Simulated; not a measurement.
# Cu2Na2Te2, a composed functional: a self-consistent calculation at fixed positions

Program: an electronic-structure code (development build), plane waves with its own PAW datasets. The cell is strained, with displaced atoms. It was generated, and needn't be a real material.

## Input

Lengths are in Å, energies in eV and positions fractional. Keys for the starting density, mixing and convergence are left out.

```yaml
crystal:
  lattice:
    - [4.270445, 0.047273, -0.000138]
    - [0.047273, 4.242526, -0.006412]
    - [-0.000224, -0.010408, 6.929722]
  atoms:
    - { symbol: Cu, position: [0.754033, 0.240907, 0.491378] }
    - { symbol: Cu, position: [0.292552, 0.720861, 0.505145] }
    - { symbol: Na, position: [0.289886, 0.233807, 0.185044] }
    - { symbol: Na, position: [0.73483, 0.749114, 0.817815] }
    - { symbol: Te, position: [0.220764, 0.229779, 0.759797] }
    - { symbol: Te, position: [0.735606, 0.737354, 0.296226] }
kpoints:
  mp_grid: { grid: [4, 4, 3], shift: [0.0, 0.0, 0.0] }
magnetization:
  spin_polarized: false
scf:
  occupations: { method: cold, width: 0.1081 }
  lower_state_search: "off"
hamiltonian:
  pseudopotentials: { kind: paw }
  xc: { exchange: r2scan, correlation: pbe }
basis:
  ecutwfc: 500
```

## Result

- Free energy: -30230.4863 eV per cell, -5038.4144 eV per atom (its zero depends on the PAW datasets)
- Energy extrapolated to zero smearing: -30230.4863 eV per cell
- Valence electrons: 88
- k-points at the start of the run: 26
- Spin: not polarised

Electrons near each atom are the smooth valence density's integral over a sphere (radii in Å: Cu 1.40, Na 1.40, Te 1.40). The spheres may overlap, only waves up to 11 Å⁻¹ are summed, and the values aren't ionic charges.

| Atom | Electrons |
|---|---|
| Cu 1 | 18.60 |
| Cu 2 | 18.60 |
| Na 3 | 8.34 |
| Na 4 | 8.35 |
| Te 5 | 14.26 |
| Te 6 | 14.40 |

Long-wave Fourier components of the smooth valence density, as the integral over the cell of the density times exp(-iG·r), in electrons:

| h k l | d, Å | Re | Im |
|---|---|---|---|
| 0 0 1 | 6.930 | -32.4 | 0.17 |
| 1 0 0 | 4.270 | -5.42 | 0.92 |
| 0 1 0 | 4.242 | -0.77 | -0.18 |
| 1 0 -1 | 3.635 | -6.53 | -7.95 |
| 1 0 1 | 3.635 | 12.9 | -0.33 |
| 0 1 -1 | 3.623 | -4.35 | -4.81 |
| 0 1 1 | 3.613 | 9.46 | -2.05 |
| 0 0 2 | 3.465 | 1.94 | 8.04 |
| 1 1 0 | 3.043 | -2.39 | -5.02 |
| 1 -1 0 | 2.976 | 3.86 | 6.52 |
| 1 1 -1 | 2.789 | -34.2 | 1.48 |
| 1 1 1 | 2.784 | -28.6 | 0.77 |
| 1 -1 1 | 2.737 | 26.5 | -6.91 |
| 1 -1 -1 | 2.733 | 32.6 | -8.86 |

This state isn't known to be the ground state.
